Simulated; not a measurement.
# O6Pb2Ti2, r2SCAN +U: a self-consistent calculation at fixed positions

Program: an electronic-structure code (development build), plane waves with its own PAW datasets. The cell matches entry 1521255 of the Crystallography Open Database, at 0.994 times its volume per atom.

## Input

Lengths are in Å, energies in eV and positions fractional. Keys for the starting density, mixing and convergence are left out.

```yaml
crystal:
  lattice:
    - [3.89654183, 0.0, 0.0]
    - [0.0, 3.89654183, 0.0]
    - [0.0, 0.0, 8.25401325]
  atoms:
    - { symbol: O, position: [0.5, 0.0, 0.3065] }
    - { symbol: O, position: [0.5, 0.0, 0.8065] }
    - { symbol: O, position: [0.0, 0.5, 0.3065] }
    - { symbol: O, position: [0.0, 0.5, 0.8065] }
    - { symbol: O, position: [0.5, 0.5, 0.06695] }
    - { symbol: O, position: [0.5, 0.5, 0.56695] }
    - { symbol: Pb, position: [0.0, 0.0, 0.0] }
    - { symbol: Pb, position: [0.0, 0.0, 0.5] }
    - { symbol: Ti, position: [0.5, 0.5, 0.26405] }
    - { symbol: Ti, position: [0.5, 0.5, 0.76405] }
kpoints:
  mp_grid: { grid: [5, 5, 2], shift: [0.5, 0.5, 0.5] }
magnetization:
  spin_polarized: true
scf:
  occupations: { method: fermi_dirac, width: 0.1105 }
hamiltonian:
  pseudopotentials: { kind: paw }
  xc: r2scan
  hubbard:
    projectors: all-electron-ortho-atomic
    sites: [{ species: Ti, l: d, u_eff: 6.14 }]
basis:
  ecutwfc: 500
```

## Result

- Free energy: -32260.9657 eV per cell, -3226.0966 eV per atom (its zero depends on the PAW datasets)
- Energy extrapolated to zero smearing: -32260.9657 eV per cell
- Valence electrons: 88
- k-points at the start of the run: 6
- Spin: collinear, with every site's spin moment under 0.01 μB

Electrons near each atom are the smooth valence density's integral over a sphere (radii in Å: O 0.95, Pb 1.40, Ti 1.40). The spheres may overlap, only waves up to 11 Å⁻¹ are summed, and the values aren't ionic charges.

| Atom | Electrons |
|---|---|
| O 1 | 5.79 |
| O 2 | 5.79 |
| O 3 | 5.79 |
| O 4 | 5.79 |
| O 5 | 5.88 |
| O 6 | 5.88 |
| Pb 7 | 11.84 |
| Pb 8 | 11.84 |
| Ti 9 | 12.39 |
| Ti 10 | 12.39 |

Long-wave Fourier components of the smooth valence density, as its integral over the cell times exp(-iG·r), in electrons:

| h k l | d, Å | Re | Im |
|---|---|---|---|
| 0 0 2 | 4.127 | -6.84 | 8.80 |
| 0 1 0 | 3.897 | -8.49 | 0.00 |
| 1 0 0 | 3.897 | -8.49 | 0.00 |
| 0 1 2 | 2.833 | 21.6 | 4.13 |
| 0 1 -2 | 2.833 | 21.6 | -4.13 |
| 1 0 2 | 2.833 | 21.6 | 4.13 |
| 1 0 -2 | 2.833 | 21.6 | -4.13 |
| 1 1 0 | 2.755 | 18.2 | 0.00 |
| 1 -1 0 | 2.755 | 18.2 | 0.00 |
| 1 1 2 | 2.292 | 15.6 | -13.1 |
| 1 1 -2 | 2.292 | 15.6 | 13.1 |
| 1 -1 2 | 2.292 | 15.6 | -13.1 |
| 1 -1 -2 | 2.292 | 15.6 | 13.1 |
| 0 0 4 | 2.063 | 19.4 | -22.6 |

This state isn't known to be the ground state.
